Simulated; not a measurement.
# Sr2NBr, a composed functional: a self-consistent calculation at fixed positions

Program: an electronic-structure code (development build), plane waves with its own PAW datasets. The cell matches entry 1528372 of the Crystallography Open Database, at 0.996 times its volume per atom.

## Input

Lengths are in Å, energies in eV and positions fractional. Keys for the starting density, mixing and convergence are left out.

```yaml
crystal:
  lattice:
    - [3.927039, 0.0, 0.0]
    - [-1.963519, 3.400917, 0.0]
    - [0.0, -2.267275, 7.269405]
  atoms:
    - { symbol: Sr, position: [0.2277, 0.4554, 0.6831] }
    - { symbol: Sr, position: [0.7723, 0.5446, 0.3169] }
    - { symbol: "N", position: [0.5, 0.0, 0.5] }
    - { symbol: Br, position: [0.0, 0.0, 0.0] }
kpoints:
  mp_grid: { grid: [5, 6, 3], shift: [0.5, 0.0, 0.0] }
magnetization:
  spin_polarized: false
scf:
  occupations: { method: gaussian, width: 0.0339 }
  lower_state_search: "off"
hamiltonian:
  pseudopotentials: { kind: paw }
  xc: { exchange: { rpbe: 0.47, slater: 0.53 }, correlation: pbesol }
basis:
  ecutwfc: 420
```

## Result

- Free energy: -10064.3325 eV per cell, -2516.0831 eV per atom (its zero depends on the PAW datasets)
- Energy extrapolated to zero smearing: -10064.3325 eV per cell
- Valence electrons: 32
- k-points at the start of the run: 46
- Spin: not polarised

Electrons near each atom are the smooth valence density's integral over a sphere (radii in Å: Sr 1.40, N 1.02, Br 1.40). The spheres may overlap, only waves up to 11 Å⁻¹ are summed, and the values aren't ionic charges.

| Atom | Electrons |
|---|---|
| Sr 1 | 8.12 |
| Sr 2 | 8.12 |
| N 3 | 4.64 |
| Br 4 | 6.11 |

Long-wave Fourier components of the smooth valence density, as its integral over the cell times exp(-iG·r), in electrons:

| h k l | d, Å | Re | Im |
|---|---|---|---|
| 0 0 1 | 7.269 | -5.81 | 0.00 |
| 0 0 2 | 3.635 | 0.43 | 0.00 |
| 0 1 -1 | 3.360 | 1.02 | 0.00 |
| 1 0 0 | 3.360 | 1.02 | 0.00 |
| 1 -1 0 | 3.360 | 1.02 | 0.00 |
| 0 1 0 | 3.247 | -2.71 | 0.00 |
| 1 0 -1 | 3.247 | -2.71 | 0.00 |
| 1 -1 1 | 3.247 | -2.71 | 0.00 |
| 1 0 1 | 2.885 | 13.6 | 0.00 |
| 0 1 -2 | 2.885 | 13.6 | 0.00 |
| 1 -1 -1 | 2.885 | 13.6 | 0.00 |
| 0 1 1 | 2.682 | 4.33 | 0.00 |
| 1 0 -2 | 2.682 | 4.33 | 0.00 |
| 1 -1 2 | 2.682 | 4.33 | 0.00 |

This state isn't known to be the ground state.
